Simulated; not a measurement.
# CuS2Ag, a composed functional: a self-consistent calculation at fixed positions

Program: an electronic-structure code (development build), plane waves with its own PAW datasets. The cell is a known structure type with other elements put in, at an estimated volume. It was generated, and needn't be a real material.

## Input

Lengths are in Å, energies in eV and positions fractional. Keys for the starting density, mixing and convergence are left out.

```yaml
crystal:
  lattice:
    - [3.546251, 0.0, 0.0]
    - [-1.773126, 3.071149, 0.0]
    - [-1.773126, 1.023716, 6.941695]
  atoms:
    - { symbol: Cu, position: [0.0, 0.0, 0.0], spin: 1.0 }
    - { symbol: S, position: [0.73, 0.27, 0.19] }
    - { symbol: S, position: [0.274, 0.726, 0.822] }
    - { symbol: Ag, position: [0.155, 0.845, 0.465] }
kpoints:
  mp_grid: { grid: [4, 4, 2], shift: [0, 0, 0] }
magnetization:
  spin_polarized: true
scf:
  occupations: { method: fermi_dirac, width: 0.013 }
hamiltonian:
  pseudopotentials: { kind: paw }
  xc:
    exchange: pbe
    correlation: pbe
    exx: { coeff: 0.293, omega: 0.162 }
basis:
  ecutwfc: 420
```

## Result

The hybrid ran on the mesh above. Its free energy and density were then corrected to a 6×6×3 mesh, by adding the change that a PBE run showed between the two meshes.

- Free energy: -16022.9668 eV per cell, -4005.7417 eV per atom (its zero depends on the PAW datasets)
- Valence electrons: 50
- k-points at the start of the run: 14
- Spin: collinear
- Total spin moment of the cell: about 0.5 μB

Electrons near each atom are the smooth valence density's integral over a sphere (radii in Å: Cu 1.40, S 1.32, Ag 1.40). The spheres may overlap, only waves up to 11 Å⁻¹ are summed, and the values aren't ionic charges. The spin moments are the program's own, from other spheres that don't overlap.

| Atom | Electrons | Spin moment, μB |
|---|---|---|
| Cu 1 | 18.68 | 0.24 |
| S 2 | 5.24 | 0.07 |
| S 3 | 5.24 | 0.11 |
| Ag 4 | 17.95 | 0.02 |

Long-wave Fourier components of the smooth valence density, as its integral over the cell times exp(-iG·r), in electrons:

| h k l | d, Å | Re | Im |
|---|---|---|---|
| 0 0 1 | 6.942 | 5.04 | -3.94 |
| 0 0 2 | 3.471 | 23.6 | 6.23 |
| 0 1 0 | 3.038 | 21.1 | 10.5 |
| 1 0 0 | 3.038 | 21.1 | -10.5 |
| 1 -1 -1 | 3.038 | 21.1 | 10.5 |
| 0 1 1 | 2.946 | 5.00 | -11.5 |
| 1 0 -1 | 2.946 | 5.00 | 11.5 |
| 1 -1 0 | 2.946 | 4.98 | -11.5 |
| 0 1 -1 | 2.645 | 8.66 | -7.70 |
| 1 0 1 | 2.645 | 8.66 | 7.70 |
| 1 -1 -2 | 2.645 | 8.72 | -7.69 |
| 0 1 2 | 2.472 | 12.7 | 10.8 |
| 1 -1 1 | 2.472 | 12.7 | 10.8 |
| 1 0 -2 | 2.472 | 12.7 | -10.8 |

This state isn't known to be the ground state.
